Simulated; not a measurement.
# Ge2Ru2Tb, PBE: a self-consistent calculation at fixed positions

Program: an electronic-structure code (development build), plane waves with its own PAW datasets. The cell is strained, with displaced atoms. It was generated, and needn't be a real material.

## Input

Lengths are in Å, energies in eV and positions fractional. Keys for the starting density, mixing and convergence are left out.

```yaml
crystal:
  lattice:
    - [0.012231, 4.184322, 0.005524]
    - [4.083957, 0.012231, -0.05651]
    - [2.113993, 2.091834, -5.050607]
  atoms:
    - { symbol: Ge, position: [0.416463, 0.383708, 0.265855] }
    - { symbol: Ge, position: [0.567671, 0.654666, 0.786212] }
    - { symbol: Ru, position: [0.733398, 0.186038, 0.499892] }
    - { symbol: Ru, position: [0.282832, 0.73525, 0.496046] }
    - { symbol: Tb, position: [0.994479, 0.930843, 0.043133] }
kpoints:
  mp_grid: { grid: [5, 5, 4], shift: [0.0, 0.5, 0.0] }
magnetization:
  spin_polarized: false
scf:
  occupations: { method: fermi_dirac }
  lower_state_search: "off"
hamiltonian:
  pseudopotentials: { kind: paw }
  xc: pbe
basis:
  ecutwfc: 420
```

## Result

- Free energy: -30286.3834 eV per cell, -6057.2767 eV per atom (its zero depends on the PAW datasets)
- Energy extrapolated to zero smearing: -30285.9502 eV per cell
- Valence electrons: 79
- k-points at the start of the run: 51
- Spin: not polarised

Electrons near each atom are the smooth valence density's integral over a sphere (radii in Å: Ge 1.40, Ru 1.40, Tb 1.40). The spheres may overlap, only waves up to 11 Å⁻¹ are summed, and the values aren't ionic charges.

| Atom | Electrons |
|---|---|
| Ge 1 | 13.93 |
| Ge 2 | 13.75 |
| Ru 3 | 15.65 |
| Ru 4 | 15.45 |
| Tb 5 | 16.91 |

Long-wave Fourier components of the smooth valence density, as its integral over the cell times exp(-iG·r), in electrons:

| h k l | d, Å | Re | Im |
|---|---|---|---|
| 0 0 1 | 5.024 | -10.1 | -4.76 |
| 1 0 0 | 3.866 | -9.42 | -0.30 |
| 1 0 1 | 3.859 | 5.55 | -2.08 |
| 0 1 1 | 3.818 | -6.34 | 6.25 |
| 0 1 0 | 3.747 | 1.55 | 8.30 |
| 1 1 1 | 2.931 | 11.8 | -5.94 |
| 1 -1 0 | 2.913 | 9.89 | 4.16 |
| 0 1 2 | 2.624 | 21.4 | -4.81 |
| 1 0 -1 | 2.618 | 19.7 | 4.41 |
| 1 0 2 | 2.611 | 20.9 | -8.98 |
| 0 1 -1 | 2.556 | 17.4 | 6.46 |
| 1 1 2 | 2.551 | 23.5 | 3.56 |
| 1 -1 -1 | 2.544 | 32.5 | -3.87 |
| 1 1 0 | 2.513 | 28.0 | 7.24 |

This state isn't known to be the ground state.
